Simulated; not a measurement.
# NbPd3, r2SCANh: a self-consistent calculation at fixed positions

Program: an electronic-structure code (development build), plane waves with its own PAW datasets. The cell is strained, with displaced atoms. It was generated, and needn't be a real material.

## Input

Lengths are in Å, energies in eV and positions fractional. Keys for the starting density, mixing and convergence are left out.

```yaml
crystal:
  lattice:
    - [-0.005379, 3.823517, 0.014457]
    - [3.856976, -0.005379, -0.000666]
    - [1.926483, 1.894201, -3.84944]
  atoms:
    - { symbol: Nb, position: [0.938273, 0.991674, 0.007833] }
    - { symbol: Pd, position: [0.763406, 0.254412, 0.482466] }
    - { symbol: Pd, position: [0.280416, 0.747219, 0.540143] }
    - { symbol: Pd, position: [0.479743, 0.436581, 0.063444] }
kpoints:
  mp_grid: { grid: [3, 3, 3], shift: [0, 0, 0] }
magnetization:
  spin_polarized: false
scf:
  occupations: { method: gaussian, width: 0.1903 }
hamiltonian:
  pseudopotentials: { kind: paw }
  xc: r2scanh
basis:
  ecutwfc: 500
```

## Result

The hybrid ran on the mesh above. Its free energy and density were then corrected to a 5×5×5 mesh, by adding the change that an r2SCAN run showed between the two meshes.

- Free energy: -25519.5409 eV per cell, -6379.8852 eV per atom (its zero depends on the PAW datasets)
- Valence electrons: 67
- k-points at the start of the run: 14
- Spin: not polarised

Electrons near each atom are the smooth valence density's integral over a sphere (radii in Å: Nb 1.40, Pd 1.40). The spheres may overlap, only waves up to 11 Å⁻¹ are summed, and the values aren't ionic charges.

| Atom | Electrons |
|---|---|
| Nb 1 | 11.49 |
| Pd 2 | 17.80 |
| Pd 3 | 17.76 |
| Pd 4 | 17.84 |

Long-wave Fourier components of the smooth valence density, as its integral over the cell times exp(-iG·r), in electrons:

| h k l | d, Å | Re | Im |
|---|---|---|---|
| 0 0 1 | 3.856 | -5.82 | -3.82 |
| 0 1 1 | 3.450 | -9.23 | 0.31 |
| 0 1 0 | 3.449 | -4.75 | -4.60 |
| 1 0 0 | 3.436 | -6.98 | 1.53 |
| 1 0 1 | 3.415 | 0.71 | 4.77 |
| 1 -1 0 | 2.719 | -5.24 | 1.92 |
| 1 1 1 | 2.712 | -4.33 | 8.07 |
| 1 -1 -1 | 2.228 | 29.7 | 1.70 |
| 1 1 0 | 2.224 | 28.3 | 3.73 |
| 1 -1 1 | 2.216 | 27.1 | -7.38 |
| 1 1 2 | 2.213 | 27.4 | -5.22 |
| 1 0 -1 | 2.141 | -5.40 | -2.12 |
| 0 1 2 | 2.139 | 1.98 | 2.15 |
| 0 1 -1 | 2.139 | 1.71 | -5.21 |

This state isn't known to be the ground state.
